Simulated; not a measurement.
# Mn2O4, r2SCAN: a self-consistent calculation at fixed positions

Program: an electronic-structure code (development build), plane waves with its own PAW datasets. The cell is a known structure type with other elements put in, at an estimated volume. It was generated, and needn't be a real material.

## Input

Lengths are in Å, energies in eV and positions fractional. Keys for the starting density, mixing and convergence are left out.

```yaml
crystal:
  lattice:
    - [4.49023051, 0.0, 0.0]
    - [0.0, 4.49023051, 0.0]
    - [0.0, 0.0, 2.95166055]
  atoms:
    - { symbol: Mn, position: [0.0, 0.0, 0.0], spin: 4.5 }
    - { symbol: Mn, position: [0.5, 0.5, 0.5], spin: -4.5 }
    - { symbol: O, position: [0.304, 0.304, 0.0] }
    - { symbol: O, position: [0.696, 0.696, 0.0] }
    - { symbol: O, position: [0.804, 0.196, 0.5] }
    - { symbol: O, position: [0.196, 0.804, 0.5] }
kpoints:
  mp_grid: { grid: [4, 4, 6], shift: [0.5, 0.5, 0.0] }
magnetization:
  spin_polarized: true
scf:
  occupations: { method: fermi_dirac, width: 0.0343 }
hamiltonian:
  pseudopotentials: { kind: paw }
  xc: r2scan
basis:
  ecutwfc: 500
```

## Result

- Free energy: -10083.6909 eV per cell, -1680.6151 eV per atom (its zero depends on the PAW datasets)
- Energy extrapolated to zero smearing: -10083.6909 eV per cell
- Valence electrons: 54
- k-points at the start of the run: 24
- Spin: collinear
- Total spin moment of the cell: about 0.0 μB

Electrons near each atom are the smooth valence density's integral over a sphere (radii in Å: Mn 1.40, O 0.95). The spheres may overlap, only waves up to 11 Å⁻¹ are summed, and the values aren't ionic charges. The spin moments are the program's own, from other spheres that don't overlap.

| Atom | Electrons | Spin moment, μB |
|---|---|---|
| Mn 1 | 15.38 | 2.51 |
| Mn 2 | 15.38 | -2.51 |
| O 3 | 5.71 | -0.03 |
| O 4 | 5.71 | -0.03 |
| O 5 | 5.71 | 0.03 |
| O 6 | 5.71 | 0.03 |

Long-wave Fourier components of the smooth valence density, as its integral over the cell times exp(-iG·r), in electrons:

| h k l | d, Å | Re | Im |
|---|---|---|---|
| 1 1 0 | 3.175 | 22.8 | 0.00 |
| 1 -1 0 | 3.175 | 22.8 | 0.00 |
| 0 1 1 | 2.466 | 12.7 | 0.00 |
| 0 1 -1 | 2.466 | 12.7 | 0.00 |
| 1 0 1 | 2.466 | 12.7 | 0.00 |
| 1 0 -1 | 2.466 | 12.7 | 0.00 |
| 0 2 0 | 2.245 | 5.79 | 0.00 |
| 2 0 0 | 2.245 | 5.79 | 0.00 |
| 1 1 1 | 2.162 | -11.9 | 0.00 |
| 1 1 -1 | 2.162 | -11.9 | 0.00 |
| 1 -1 1 | 2.162 | 11.9 | 0.00 |
| 1 -1 -1 | 2.162 | 11.9 | 0.00 |
| 1 2 0 | 2.008 | 7.22 | 0.00 |
| 1 -2 0 | 2.008 | -7.22 | 0.00 |

This state isn't known to be the ground state.
